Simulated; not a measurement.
# K4S6Ge2, r2SCAN: a self-consistent calculation at fixed positions

Program: an electronic-structure code (development build), plane waves with its own PAW datasets. The cell is a known structure type with other elements put in, at an estimated volume, with no exact symmetry. It was generated, and needn't be a real material.

## Input

Lengths are in Å, energies in eV and positions fractional. Keys for the starting density, mixing and convergence are left out.

```yaml
crystal:
  lattice:
    - [-0.09524972, 6.59914737, 0.011066]
    - [6.85282098, -3.39227995, -0.03094312]
    - [-1.29218771, 3.30415968, -8.06187564]
  atoms:
    - { symbol: K, position: [0.805341, 0.437273, 0.82038] }
    - { symbol: K, position: [0.201341, 0.569252, 0.17215] }
    - { symbol: S, position: [0.107701, 0.80925, 0.59366] }
    - { symbol: S, position: [0.893352, 0.183607, 0.403101] }
    - { symbol: Ge, position: [0.109682, 0.050826, 0.814745] }
    - { symbol: Ge, position: [0.882318, 0.948324, 0.184225] }
    - { symbol: S, position: [0.288283, 0.999016, 0.994354] }
    - { symbol: S, position: [0.715015, 0.001077, 0.995779] }
    - { symbol: K, position: [0.584553, 0.804859, 0.637944] }
    - { symbol: K, position: [0.410313, 0.198268, 0.373182] }
    - { symbol: S, position: [0.294567, 0.372501, 0.775892] }
    - { symbol: S, position: [0.695508, 0.62369, 0.224785] }
kpoints:
  mp_grid: { grid: [3, 3, 3], shift: [0.0, 0.0, 0.0] }
magnetization:
  spin_polarized: false
scf:
  occupations: { method: fermi_dirac, width: 0.1039 }
  lower_state_search: "off"
hamiltonian:
  pseudopotentials: { kind: paw }
  xc: r2scan
basis:
  ecutwfc: 500
```

## Result

- Free energy: -20222.7525 eV per cell, -1685.2294 eV per atom (its zero depends on the PAW datasets)
- Energy extrapolated to zero smearing: -20222.7522 eV per cell
- Valence electrons: 100
- k-points at the start of the run: 14
- Spin: not polarised

Electrons near each atom are the smooth valence density's integral over a sphere (radii in Å: K 1.40, S 1.32, Ge 1.40). The spheres may overlap, only waves up to 11 Å⁻¹ are summed, and the values aren't ionic charges.

| Atom | Electrons |
|---|---|
| K 1 | 7.80 |
| K 2 | 7.80 |
| S 3 | 5.28 |
| S 4 | 5.30 |
| Ge 5 | 12.99 |
| Ge 6 | 12.96 |
| S 7 | 5.24 |
| S 8 | 5.26 |
| K 9 | 7.82 |
| K 10 | 7.81 |
| S 11 | 5.29 |
| S 12 | 5.27 |

Long-wave Fourier components of the smooth valence density, as its integral over the cell times exp(-iG·r), in electrons:

| h k l | d, Å | Re | Im |
|---|---|---|---|
| 0 0 1 | 8.072 | 10.3 | 0.83 |
| 0 1 0 | 6.728 | 21.9 | 0.32 |
| 1 -1 1 | 5.736 | 12.5 | 0.46 |
| 1 0 0 | 5.630 | 13.1 | 0.05 |
| 0 1 -1 | 5.593 | 1.46 | 0.25 |
| 1 -1 0 | 5.504 | 19.5 | 0.82 |
| 1 0 1 | 5.392 | 18.1 | 0.72 |
| 0 1 1 | 4.827 | 8.69 | 0.71 |
| 1 -1 2 | 4.136 | -0.90 | -0.36 |
| 1 0 -1 | 4.104 | 0.25 | -0.16 |
| 0 0 2 | 4.036 | -20.2 | 0.21 |
| 1 -1 -1 | 3.883 | -4.12 | 0.98 |
| 1 0 2 | 3.836 | -4.61 | -0.70 |
| 1 -2 1 | 3.764 | 2.66 | -0.06 |

This state isn't known to be the ground state.
